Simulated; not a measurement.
# Cs9, a composed functional: a self-consistent calculation at fixed positions

Program: an electronic-structure code (development build), plane waves with its own PAW datasets. The system is an isolated atom, molecule or cluster in a periodic box.

## Input

Lengths are in Å, energies in eV and positions fractional. Keys for the starting density, mixing and convergence are left out.

```yaml
crystal:
  lattice:
    - [22.680821, 0.0, 0.0]
    - [0.0, 17.080538, 0.0]
    - [0.0, 0.0, 12.08376]
  atoms:
    - { symbol: Cs, position: [0.498979979, 0.501704667, 0.501835462] }
    - { symbol: Cs, position: [0.56839664, 0.713232667, 0.594650973] }
    - { symbol: Cs, position: [0.390647002, 0.692931349, 0.50969287] }
    - { symbol: Cs, position: [0.427910749, 0.286767333, 0.405349027] }
    - { symbol: Cs, position: [0.602487197, 0.306952861, 0.478610198] }
    - { symbol: Cs, position: [0.671540665, 0.52176421, 0.583792816] }
    - { symbol: Cs, position: [0.326193367, 0.47775106, 0.414061719] }
    - { symbol: Cs, position: [0.784040427, 0.32222996, 0.569689274] }
    - { symbol: Cs, position: [0.215959573, 0.669451132, 0.428016062] }
kpoints:
  mp_grid: { grid: [1, 1, 1], shift: [0.0, 0.0, 0.0] }
magnetization:
  spin_polarized: false
scf:
  occupations: { method: fermi_dirac }
  lower_state_search: "off"
hamiltonian:
  pseudopotentials: { kind: paw }
  xc: { exchange: r2scan, correlation: pbe }
total_charge: -1
basis:
  ecutwfc: 500
```

## Result

- Free energy: -51162.1630 eV per cell, -5684.6848 eV per atom (its zero depends on the PAW datasets)
- Energy extrapolated to zero smearing: -51161.8896 eV per cell
- Valence electrons: 82
- k-points at the start of the run: 1
- Spin: not polarised

Electrons near each atom are the smooth valence density's integral over a sphere (radii in Å: Cs 1.40). The spheres may overlap, only waves up to 11 Å⁻¹ are summed, and the values aren't ionic charges.

| Atom | Electrons |
|---|---|
| Cs 1 | 6.70 |
| Cs 2 | 6.68 |
| Cs 3 | 6.69 |
| Cs 4 | 6.68 |
| Cs 5 | 6.68 |
| Cs 6 | 6.69 |
| Cs 7 | 6.69 |
| Cs 8 | 6.68 |
| Cs 9 | 6.68 |

Long-wave Fourier components of the smooth valence density, as its integral over the cell times exp(-iG·r), in electrons:

| h k l | d, Å | Re | Im |
|---|---|---|---|
| 1 0 0 | 22.681 | -43.1 | -0.61 |
| 0 1 0 | 17.081 | -43.9 | -0.14 |
| 1 1 0 | 13.644 | 37.9 | 0.63 |
| 1 -1 0 | 13.644 | 7.35 | 0.63 |
| 0 0 1 | 12.084 | -67.1 | -0.71 |
| 2 0 0 | 11.340 | -1.75 | 0.36 |
| 1 0 1 | 10.665 | 19.2 | 0.74 |
| 1 0 -1 | 10.665 | 52.5 | 0.11 |
| 0 1 1 | 9.865 | 31.2 | 0.50 |
| 0 1 -1 | 9.865 | 41.3 | -0.30 |
| 2 1 0 | 9.448 | 8.66 | -0.01 |
| 2 -1 0 | 9.448 | -1.02 | 0.10 |
| 1 1 1 | 9.046 | -12.6 | -0.64 |
| 1 1 -1 | 9.046 | -53.7 | -0.20 |

This state isn't known to be the ground state.
